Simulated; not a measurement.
# Hg2BrClS2, PBE: a self-consistent calculation at fixed positions

Program: an electronic-structure code (development build), plane waves with its own PAW datasets. The cell is a crystal's, with a point defect. It was generated, and needn't be a real material.

## Input

Lengths are in Å, energies in eV and positions fractional. Keys for the starting density, mixing and convergence are left out.

```yaml
crystal:
  lattice:
    - [6.085487, 0.079463, 0.083306]
    - [0.054463, 4.109336, -0.055425]
    - [-0.081135, -0.115737, 8.748594]
  atoms:
    - { symbol: Hg, position: [0.075425, 0.225154, 0.19743] }
    - { symbol: Hg, position: [0.982007, 0.74864, 0.791475] }
    - { symbol: Br, position: [0.755629, 0.206169, 0.012633] }
    - { symbol: Cl, position: [0.288506, 0.779892, 0.948727] }
    - { symbol: S, position: [0.358209, 0.247616, 0.37919] }
    - { symbol: S, position: [0.666476, 0.772804, 0.641784] }
kpoints:
  mp_grid: { grid: [3, 5, 2], shift: [0.5, 0.5, 0.0] }
magnetization:
  spin_polarized: false
scf:
  occupations: { method: fermi_dirac }
  lower_state_search: "off"
hamiltonian:
  pseudopotentials: { kind: paw }
  xc: pbe
total_charge: -1
basis:
  ecutwfc: 420
```

## Result

- Free energy: -33289.9000 eV per cell, -5548.3167 eV per atom (its zero depends on the PAW datasets)
- Energy extrapolated to zero smearing: -33289.8245 eV per cell
- Valence electrons: 67
- k-points at the start of the run: 16
- Spin: not polarised

Electrons near each atom are the smooth valence density's integral over a sphere (radii in Å: Hg 1.40, Br 1.40, Cl 1.28, S 1.32). The spheres may overlap, only waves up to 11 Å⁻¹ are summed, and the values aren't ionic charges.

| Atom | Electrons |
|---|---|
| Hg 1 | 18.61 |
| Hg 2 | 18.69 |
| Br 3 | 6.10 |
| Cl 4 | 6.25 |
| S 5 | 5.12 |
| S 6 | 5.14 |

Long-wave Fourier components of the smooth valence density, as its integral over the cell times exp(-iG·r), in electrons:

| h k l | d, Å | Re | Im |
|---|---|---|---|
| 0 0 1 | 8.746 | 15.8 | 2.41 |
| 1 0 0 | 6.084 | 26.0 | -5.68 |
| 1 0 1 | 5.006 | -1.00 | -0.09 |
| 1 0 -1 | 4.983 | 23.7 | -3.59 |
| 0 0 2 | 4.373 | -18.0 | 0.60 |
| 0 1 0 | 4.107 | 4.92 | 0.71 |
| 0 1 -1 | 3.757 | 36.8 | 1.58 |
| 0 1 1 | 3.680 | -31.9 | -1.84 |
| 1 0 2 | 3.559 | -18.4 | 1.43 |
| 1 0 -2 | 3.543 | -26.0 | 5.08 |
| 1 1 0 | 3.446 | -4.24 | 0.47 |
| 1 -1 0 | 3.364 | 6.98 | -1.31 |
| 1 1 -1 | 3.228 | 30.0 | -4.76 |
| 1 1 1 | 3.185 | -13.8 | 0.61 |

This state isn't known to be the ground state.
